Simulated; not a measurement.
# Ge4Nd4In2, a composed functional: a self-consistent calculation at fixed positions

Program: an electronic-structure code (development build), plane waves with its own PAW datasets. The cell matches entry 1536957 of the Crystallography Open Database, at 1.028 times its volume per atom.

## Input

Lengths are in Å, energies in eV and positions fractional. Keys for the starting density, mixing and convergence are left out.

```yaml
crystal:
  lattice:
    - [7.566221, 0.0, 0.0]
    - [0.0, 7.566221, 0.0]
    - [0.0, 0.0, 4.365415]
  atoms:
    - { symbol: Ge, position: [0.38086, 0.88086, 0.0] }
    - { symbol: Ge, position: [0.11914, 0.38086, 0.0] }
    - { symbol: Ge, position: [0.61914, 0.11914, 0.0] }
    - { symbol: Ge, position: [0.88086, 0.61914, 0.0] }
    - { symbol: Nd, position: [0.17894, 0.67894, 0.5] }
    - { symbol: Nd, position: [0.32106, 0.17894, 0.5] }
    - { symbol: Nd, position: [0.82106, 0.32106, 0.5] }
    - { symbol: Nd, position: [0.67894, 0.82106, 0.5] }
    - { symbol: In, position: [0.0, 0.0, 0.0] }
    - { symbol: In, position: [0.5, 0.5, 0.0] }
kpoints:
  mp_grid: { grid: [3, 3, 4], shift: [0.0, 0.0, 0.0] }
magnetization:
  spin_polarized: false
scf:
  occupations: { method: fermi_dirac }
hamiltonian:
  pseudopotentials: { kind: paw }
  xc: { exchange: r2scan, correlation: pbe }
basis:
  ecutwfc: 500
```

## Result

- Free energy: -57805.9206 eV per cell, -5780.5921 eV per atom (its zero depends on the PAW datasets)
- Energy extrapolated to zero smearing: -57805.2154 eV per cell
- Valence electrons: 138
- k-points at the start of the run: 19 (the crystal's symmetry wasn't imposed)
- Spin: not polarised

Electrons near each atom are the smooth valence density's integral over a sphere (radii in Å: Ge 1.40, Nd 1.40, In 1.40). The spheres may overlap, only waves up to 11 Å⁻¹ are summed, and the values aren't ionic charges.

| Atom | Electrons |
|---|---|
| Ge 1 | 13.07 |
| Ge 2 | 13.07 |
| Ge 3 | 13.07 |
| Ge 4 | 13.07 |
| Nd 5 | 11.51 |
| Nd 6 | 11.51 |
| Nd 7 | 11.51 |
| Nd 8 | 11.51 |
| In 9 | 11.41 |
| In 10 | 11.41 |

Long-wave Fourier components of the smooth valence density, as its integral over the cell times exp(-iG·r), in electrons:

| h k l | d, Å | Re | Im |
|---|---|---|---|
| 1 1 0 | 5.350 | -12.9 | 0.00 |
| 1 -1 0 | 5.350 | -12.9 | 0.00 |
| 0 0 1 | 4.365 | 28.2 | 0.00 |
| 0 2 0 | 3.783 | 0.33 | 0.00 |
| 2 0 0 | 3.783 | 0.33 | 0.00 |
| 1 2 0 | 3.384 | 7.33 | 0.00 |
| 1 -2 0 | 3.384 | -7.33 | 0.00 |
| 2 1 0 | 3.384 | -7.33 | 0.00 |
| 2 -1 0 | 3.384 | 7.33 | 0.00 |
| 0 2 1 | 2.859 | 32.4 | 0.00 |
| 0 2 -1 | 2.859 | 32.4 | 0.00 |
| 2 0 1 | 2.859 | 32.4 | 0.00 |
| 2 0 -1 | 2.859 | 32.4 | 0.00 |
| 2 2 0 | 2.675 | 22.6 | 0.00 |

This state isn't known to be the ground state.
